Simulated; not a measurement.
# Ir3Si4, a composed functional: a self-consistent calculation at fixed positions

Program: an electronic-structure code (development build), plane waves with its own PAW datasets. The cell is a crystal's, with a point defect. It was generated, and needn't be a real material.

## Input

Lengths are in Å, energies in eV and positions fractional. Keys for the starting density, mixing and convergence are left out.

```yaml
crystal:
  lattice:
    - [5.580435, -0.068669, 0.046498]
    - [-0.0398, 3.166264, -0.115432]
    - [0.052528, -0.224988, 6.525564]
  atoms:
    - { symbol: Ir, position: [0.992081, 0.71921, 0.302962] }
    - { symbol: Ir, position: [0.495127, 0.228377, 0.788837] }
    - { symbol: Ir, position: [0.017573, 0.246338, 0.696144] }
    - { symbol: Si, position: [0.315255, 0.228876, 0.430635] }
    - { symbol: Si, position: [0.808112, 0.253321, 0.095375] }
    - { symbol: Si, position: [0.67907, 0.746947, 0.551] }
    - { symbol: Si, position: [0.195117, 0.713703, 0.926084] }
kpoints:
  mp_grid: { grid: [3, 6, 3], shift: [0.0, 0.5, 0.5] }
magnetization:
  spin_polarized: false
scf:
  occupations: { method: fermi_dirac, width: 0.014 }
  lower_state_search: "off"
hamiltonian:
  pseudopotentials: { kind: paw }
  xc: { exchange: rpbe, correlation: lyp }
basis:
  ecutwfc: 420
```

## Result

- Free energy: -38364.0247 eV per cell, -5480.5750 eV per atom (its zero depends on the PAW datasets)
- Energy extrapolated to zero smearing: -38364.0235 eV per cell
- Valence electrons: 67
- k-points at the start of the run: 27
- Spin: not polarised

Electrons near each atom are the smooth valence density's integral over a sphere (radii in Å: Ir 1.40, Si 1.40). The spheres may overlap, only waves up to 11 Å⁻¹ are summed, and the values aren't ionic charges.

| Atom | Electrons |
|---|---|
| Ir 1 | 16.34 |
| Ir 2 | 16.22 |
| Ir 3 | 16.25 |
| Si 4 | 3.55 |
| Si 5 | 3.62 |
| Si 6 | 3.80 |
| Si 7 | 3.81 |

Long-wave Fourier components of the smooth valence density, as the integral over the cell of the density times exp(-iG·r), in electrons:

| h k l | d, Å | Re | Im |
|---|---|---|---|
| 0 0 1 | 6.513 | -6.66 | 13.9 |
| 1 0 0 | 5.579 | 13.9 | -1.39 |
| 1 0 1 | 4.269 | -5.75 | -12.7 |
| 1 0 -1 | 4.206 | -11.6 | 12.5 |
| 0 0 2 | 3.256 | -23.3 | 4.98 |
| 0 1 0 | 3.160 | -0.59 | -10.5 |
| 0 1 -1 | 2.925 | -25.4 | -5.35 |
| 1 0 2 | 2.831 | -5.09 | -3.89 |
| 1 0 -2 | 2.794 | -8.12 | 5.04 |
| 2 0 0 | 2.789 | 25.1 | -0.53 |
| 1 -1 0 | 2.778 | -1.18 | -9.00 |
| 0 1 1 | 2.767 | 25.1 | 0.92 |
| 1 1 0 | 2.721 | -4.67 | 8.59 |
| 1 -1 1 | 2.622 | -10.3 | -0.60 |

This state isn't known to be the ground state.
